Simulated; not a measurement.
# Ba3CoO, a composed functional: a self-consistent calculation at fixed positions

Program: an electronic-structure code (development build), plane waves with its own PAW datasets. The cell is a known structure type with other elements put in, at an estimated volume. It was generated, and needn't be a real material.

## Input

Lengths are in Å, energies in eV and positions fractional. Keys for the starting density, mixing and convergence are left out.

```yaml
crystal:
  lattice:
    - [5.21735515, 0.0, 0.0]
    - [0.0, 5.21735515, 0.0]
    - [0.0, 0.0, 5.21735515]
  atoms:
    - { symbol: Ba, position: [0.5, 0.0, 0.0] }
    - { symbol: Ba, position: [0.0, 0.5, 0.0] }
    - { symbol: Ba, position: [0.0, 0.0, 0.5] }
    - { symbol: Co, position: [0.5, 0.5, 0.5], spin: 3.0 }
    - { symbol: O, position: [0.0, 0.0, 0.0] }
kpoints:
  mp_grid: { grid: [2, 2, 2], shift: [0, 0, 0] }
magnetization:
  spin_polarized: true
scf:
  occupations: { method: fermi_dirac }
hamiltonian:
  pseudopotentials: { kind: paw }
  xc: { preset: r2scan0, exx: 0.153 }
basis:
  ecutwfc: 500
```

## Result

The hybrid ran on the mesh above. Its free energy and density were then corrected to a 4×4×4 mesh, by adding the change that an r2SCAN run showed between the two meshes.

- Free energy: -23593.4992 eV per cell, -4718.6998 eV per atom (its zero depends on the PAW datasets)
- Valence electrons: 53
- k-points at the start of the run: 4
- Spin: collinear
- Total spin moment of the cell: about 0.5 μB

Electrons near each atom are the smooth valence density's integral over a sphere (radii in Å: Ba 1.40, Co 1.39, O 0.95). The spheres may overlap, only waves up to 11 Å⁻¹ are summed, and the values aren't ionic charges. The spin moments are the program's own, from other spheres that don't overlap.

| Atom | Electrons | Spin moment, μB |
|---|---|---|
| Ba 1 | 7.45 | -0.03 |
| Ba 2 | 7.45 | -0.03 |
| Ba 3 | 7.45 | -0.03 |
| Co 4 | 16.03 | 2.07 |
| O 5 | 5.73 | 0.00 |

Long-wave Fourier components of the smooth valence density, as its integral over the cell times exp(-iG·r), in electrons:

| h k l | d, Å | Re | Im |
|---|---|---|---|
| 0 0 1 | 5.217 | -3.13 | 0.00 |
| 0 1 0 | 5.217 | -3.13 | 0.00 |
| 1 0 0 | 5.217 | -3.13 | 0.00 |
| 0 1 1 | 3.689 | 14.2 | 0.00 |
| 0 1 -1 | 3.689 | 14.2 | 0.00 |
| 1 0 1 | 3.689 | 14.2 | 0.00 |
| 1 0 -1 | 3.689 | 14.2 | 0.00 |
| 1 1 0 | 3.689 | 14.2 | 0.00 |
| 1 -1 0 | 3.689 | 14.2 | 0.00 |
| 1 1 1 | 3.012 | -18.1 | 0.00 |
| 1 1 -1 | 3.012 | -18.1 | 0.00 |
| 1 -1 1 | 3.012 | -18.1 | 0.00 |
| 1 -1 -1 | 3.012 | -18.1 | 0.00 |
| 0 0 2 | 2.609 | 23.5 | 0.00 |

This state isn't known to be the ground state. A hybrid can settle in a wrong state on a partly filled d or f shell, so these values are doubtful.
